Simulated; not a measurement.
# As2Rb2H4O8, a composed functional: a self-consistent calculation at fixed positions

Program: an electronic-structure code (development build), plane waves with its own PAW datasets. The cell is a known structure type with other elements put in, then strained and with its atoms displaced. It was generated, and needn't be a real material.

## Input

Lengths are in Å, energies in eV and positions fractional. Keys for the starting density, mixing and convergence are left out.

```yaml
crystal:
  lattice:
    - [6.209193, 0.008696, 4.599755]
    - [0.061037, 6.206931, -0.070773]
    - [-1.592377, -0.067543, 4.598864]
  atoms:
    - { symbol: As, position: [0.245062, 0.748662, 0.305923] }
    - { symbol: As, position: [0.761747, 0.245014, 0.71632] }
    - { symbol: Rb, position: [0.263241, 0.24084, 0.783082] }
    - { symbol: Rb, position: [0.733815, 0.74132, 0.214418] }
    - { symbol: H, position: [0.417199, 0.754092, 0.790931] }
    - { symbol: H, position: [0.580217, 0.24335, 0.201377] }
    - { symbol: O, position: [0.398789, 0.736229, 0.998662] }
    - { symbol: O, position: [0.597075, 0.250336, 0.99406] }
    - { symbol: O, position: [0.340864, 0.750337, 0.512199] }
    - { symbol: O, position: [0.665122, 0.259908, 0.475594] }
    - { symbol: H, position: [0.011755, 0.501373, 0.490923] }
    - { symbol: H, position: [0.999149, 0.005835, 0.491327] }
    - { symbol: O, position: [0.126398, 0.551725, 0.285167] }
    - { symbol: O, position: [0.874954, 0.055729, 0.716254] }
    - { symbol: O, position: [0.871921, 0.451077, 0.702267] }
    - { symbol: O, position: [0.12996, 0.940716, 0.299844] }
kpoints:
  mp_grid: { grid: [3, 3, 4], shift: [0.0, 0.0, 0.5] }
magnetization:
  spin_polarized: false
scf:
  occupations: { method: fermi_dirac, width: 0.0181 }
  lower_state_search: "off"
hamiltonian:
  pseudopotentials: { kind: paw }
  xc: { exchange: b88, correlation: pbe }
basis:
  ecutwfc: 420
```

## Result

- Free energy: -20899.4206 eV per cell, -1306.2138 eV per atom (its zero depends on the PAW datasets)
- Energy extrapolated to zero smearing: -20899.4206 eV per cell
- Valence electrons: 100
- k-points at the start of the run: 18
- Spin: not polarised

Electrons near each atom are the smooth valence density's integral over a sphere (radii in Å: As 1.40, Rb 1.40, H 0.66, O 0.95). The spheres may overlap, only waves up to 11 Å⁻¹ are summed, and the values aren't ionic charges.

| Atom | Electrons |
|---|---|
| As 1 | 20.16 |
| As 2 | 19.79 |
| Rb 3 | 7.45 |
| Rb 4 | 7.45 |
| H 5 | 0.99 |
| H 6 | 1.01 |
| O 7 | 6.10 |
| O 8 | 6.17 |
| O 9 | 6.29 |
| O 10 | 5.94 |
| H 11 | 0.78 |
| H 12 | 0.77 |
| O 13 | 6.07 |
| O 14 | 6.21 |
| O 15 | 6.07 |
| O 16 | 6.16 |

Long-wave Fourier components of the smooth valence density, as its integral over the cell times exp(-iG·r), in electrons:

| h k l | d, Å | Re | Im |
|---|---|---|---|
| 1 0 0 | 7.372 | 0.87 | -0.14 |
| 0 1 0 | 6.205 | -0.73 | 0.16 |
| 1 1 0 | 4.773 | 33.8 | -0.99 |
| 1 -1 0 | 4.721 | -32.9 | 0.24 |
| 0 0 1 | 4.642 | -10.6 | 0.29 |
| 1 0 1 | 4.598 | -33.7 | 2.26 |
| 0 1 -1 | 3.771 | -36.2 | -2.78 |
| 1 -1 1 | 3.735 | 6.16 | 0.90 |
| 2 0 0 | 3.686 | -32.2 | 0.94 |
| 0 1 1 | 3.665 | 35.3 | -0.29 |
| 1 1 1 | 3.655 | -5.89 | 1.45 |
| 1 0 -1 | 3.485 | 14.7 | 0.88 |
| 2 0 1 | 3.430 | -14.1 | -0.02 |
| 2 1 0 | 3.185 | -8.55 | -0.01 |

This state isn't known to be the ground state.
